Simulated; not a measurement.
# Te2SbAg, r2SCAN: a self-consistent calculation at fixed positions

Program: an electronic-structure code (development build), plane waves with its own PAW datasets. The cell is strained, with displaced atoms. It was generated, and needn't be a real material.

## Input

Lengths are in Å, energies in eV and positions fractional. Keys for the starting density, mixing and convergence are left out.

```yaml
crystal:
  lattice:
    - [4.283643, 0.002767, -0.013935]
    - [0.002767, 4.402042, -0.022659]
    - [-0.019708, -0.032045, 6.214643]
  atoms:
    - { symbol: Te, position: [0.99246, 0.983885, 0.980208] }
    - { symbol: Te, position: [0.510224, 0.501504, 0.498814] }
    - { symbol: Sb, position: [0.962558, 0.040225, 0.479848] }
    - { symbol: Ag, position: [0.506871, 0.484287, 0.01007] }
kpoints:
  mp_grid: { grid: [4, 4, 3], shift: [0.5, 0.0, 0.0] }
magnetization:
  spin_polarized: false
scf:
  occupations: { method: fermi_dirac }
  lower_state_search: "off"
hamiltonian:
  pseudopotentials: { kind: paw }
  xc: r2scan
basis:
  ecutwfc: 500
```

## Result

- Free energy: -28092.8434 eV per cell, -7023.2108 eV per atom (its zero depends on the PAW datasets)
- Energy extrapolated to zero smearing: -28092.8188 eV per cell
- Valence electrons: 66
- k-points at the start of the run: 24
- Spin: not polarised

Electrons near each atom are the smooth valence density's integral over a sphere (radii in Å: Te 1.40, Sb 1.40, Ag 1.40). The spheres may overlap, only waves up to 11 Å⁻¹ are summed, and the values aren't ionic charges.

| Atom | Electrons |
|---|---|
| Te 1 | 14.03 |
| Te 2 | 14.09 |
| Sb 3 | 12.93 |
| Ag 4 | 17.89 |

Long-wave Fourier components of the smooth valence density, as the integral over the cell of the density times exp(-iG·r), in electrons:

| h k l | d, Å | Re | Im |
|---|---|---|---|
| 0 0 1 | 6.214 | 4.31 | -1.08 |
| 0 1 0 | 4.402 | -4.58 | -3.00 |
| 1 0 0 | 4.284 | -4.51 | 4.59 |
| 0 1 -1 | 3.610 | -1.73 | 1.01 |
| 0 1 1 | 3.575 | -2.80 | 3.15 |
| 1 0 -1 | 3.538 | -2.64 | -2.95 |
| 1 0 1 | 3.516 | -2.11 | -0.81 |
| 0 0 2 | 3.107 | 40.6 | 3.16 |
| 1 1 0 | 3.072 | 40.8 | 1.25 |
| 1 -1 0 | 3.068 | 39.7 | 1.33 |
| 1 1 -1 | 2.767 | 3.65 | 3.50 |
| 1 -1 1 | 2.754 | 4.78 | -6.12 |
| 1 -1 -1 | 2.748 | 3.91 | -4.79 |
| 1 1 1 | 2.741 | 3.35 | 1.89 |

This state isn't known to be the ground state.
